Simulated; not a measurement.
# CuSe, PBE0: a self-consistent calculation at fixed positions

Program: an electronic-structure code (development build), plane waves with its own PAW datasets. The cell is a known structure type with other elements put in, at an estimated volume. It was generated, and needn't be a real material.

## Input

Lengths are in Å, energies in eV and positions fractional. Keys for the starting density, mixing and convergence are left out.

```yaml
crystal:
  lattice:
    - [0.0, 2.663153, 2.663153]
    - [2.663153, 0.0, 2.663153]
    - [2.663153, 2.663153, 0.0]
  atoms:
    - { symbol: Cu, position: [0.0, 0.0, 0.0], spin: 1.0 }
    - { symbol: Se, position: [0.5, 0.5, 0.5] }
kpoints:
  mp_grid: { grid: [4, 4, 4], shift: [0, 0, 0] }
magnetization:
  spin_polarized: true
scf:
  occupations: { method: cold, width: 0.2042 }
hamiltonian:
  pseudopotentials: { kind: paw }
  xc: pbe0
basis:
  ecutwfc: 420
```

## Result

The hybrid ran on the mesh above. Its free energy and density were then corrected to a 6×6×6 mesh, by adding the change that a PBE run showed between the two meshes.

- Free energy: -12094.6252 eV per cell, -6047.3126 eV per atom (its zero depends on the PAW datasets)
- Valence electrons: 35
- Spin: collinear
- Total spin moment of the cell: about 0.1 μB

Electrons near each atom are the smooth valence density's integral over a sphere (radii in Å: Cu 1.40, Se 1.40). The spheres may overlap, only waves up to 11 Å⁻¹ are summed, and the values aren't ionic charges. The spin moments are the program's own, from other spheres that don't overlap.

| Atom | Electrons | Spin moment, μB |
|---|---|---|
| Cu 1 | 18.35 | 0.02 |
| Se 2 | 14.94 | 0.08 |

Long-wave Fourier components of the smooth valence density, as the integral over the cell of the density times exp(-iG·r), in electrons:

| h k l | d, Å | Re | Im |
|---|---|---|---|
| 0 0 1 | 3.075 | 3.72 | 0.00 |
| 0 1 0 | 3.075 | 3.72 | 0.00 |
| 1 0 0 | 3.075 | 3.72 | 0.00 |
| 1 1 1 | 3.075 | 3.72 | 0.00 |
| 0 1 1 | 2.663 | 23.7 | 0.00 |
| 1 0 1 | 2.663 | 23.7 | 0.00 |
| 1 1 0 | 2.663 | 23.7 | 0.00 |
| 1 2 1 | 1.883 | 18.2 | 0.00 |
| 2 1 1 | 1.883 | 18.2 | 0.00 |
| 0 1 -1 | 1.883 | 18.2 | 0.00 |
| 1 0 -1 | 1.883 | 18.2 | 0.00 |
| 1 1 2 | 1.883 | 18.2 | 0.00 |
| 1 -1 0 | 1.883 | 18.2 | 0.00 |
| 0 1 2 | 1.606 | 3.29 | 0.00 |

This state isn't known to be the ground state. The atoms' spin moments are those before the correction to the finer mesh.
